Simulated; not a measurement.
# LiS2, a composed functional: a self-consistent calculation at fixed positions

Program: an electronic-structure code (development build), plane waves with its own PAW datasets. The system is an isolated atom, molecule or cluster in a periodic box.

## Input

Lengths are in Å, energies in eV and positions fractional. Keys for the starting density, mixing and convergence are left out.

```yaml
crystal:
  lattice:
    - [11.647125, 0.0, 0.0]
    - [0.0, 11.647125, 0.0]
    - [0.0, 0.0, 11.647125]
  atoms:
    - { symbol: Li, position: [0.5, 0.5, 0.5] }
    - { symbol: S, position: [0.654555219, 0.5, 0.607219673] }
    - { symbol: S, position: [0.345444781, 0.5, 0.607219673] }
kpoints:
  mp_grid: { grid: [1, 1, 1], shift: [0.0, 0.0, 0.0] }
magnetization:
  spin_polarized: true
scf:
  occupations: { method: fermi_dirac, width: 0.0214 }
hamiltonian:
  pseudopotentials: { kind: paw }
  xc:
    exchange: { pbe: { weight: 1.0, kappa: 1.235, mu: 0.1134 } }
    correlation: pbe
basis:
  ecutwfc: 420
```

## Result

- Free energy: -1960.3869 eV per cell, -653.4623 eV per atom (its zero depends on the PAW datasets)
- Energy extrapolated to zero smearing: -1960.3868 eV per cell
- Valence electrons: 15
- k-points at the start of the run: 1
- Spin: collinear
- Total spin moment of the cell: about 3.0 μB

Electrons near each atom are the smooth valence density's integral over a sphere (radii in Å: Li 1.40, S 1.32). The spheres may overlap, only waves up to 11 Å⁻¹ are summed, and the values aren't ionic charges. The spin moments are the program's own, from other spheres that don't overlap.

| Atom | Electrons | Spin moment, μB |
|---|---|---|
| Li 1 | 2.97 | 0.00 |
| S 2 | 4.90 | 0.75 |
| S 3 | 4.90 | 0.75 |

Long-wave Fourier components of the smooth valence density, as its integral over the cell times exp(-iG·r), in electrons:

| h k l | d, Å | Re | Im |
|---|---|---|---|
| 0 0 1 | 11.647 | -11.6 | 7.33 |
| 0 1 0 | 11.647 | -14.2 | 0.00 |
| 1 0 0 | 11.647 | -9.08 | 0.00 |
| 0 1 1 | 8.236 | 11.0 | -6.93 |
| 0 1 -1 | 8.236 | 11.0 | 6.93 |
| 1 0 1 | 8.236 | 7.26 | -3.93 |
| 1 0 -1 | 8.236 | 7.26 | 3.93 |
| 1 1 0 | 8.236 | 8.66 | 0.00 |
| 1 -1 0 | 8.236 | 8.66 | 0.00 |
| 1 1 1 | 6.724 | -6.95 | 3.71 |
| 1 1 -1 | 6.724 | -6.95 | -3.71 |
| 1 -1 1 | 6.724 | -6.95 | 3.71 |
| 1 -1 -1 | 6.724 | -6.95 | -3.71 |
| 0 0 2 | 5.824 | 4.48 | -9.46 |

This state isn't known to be the ground state.
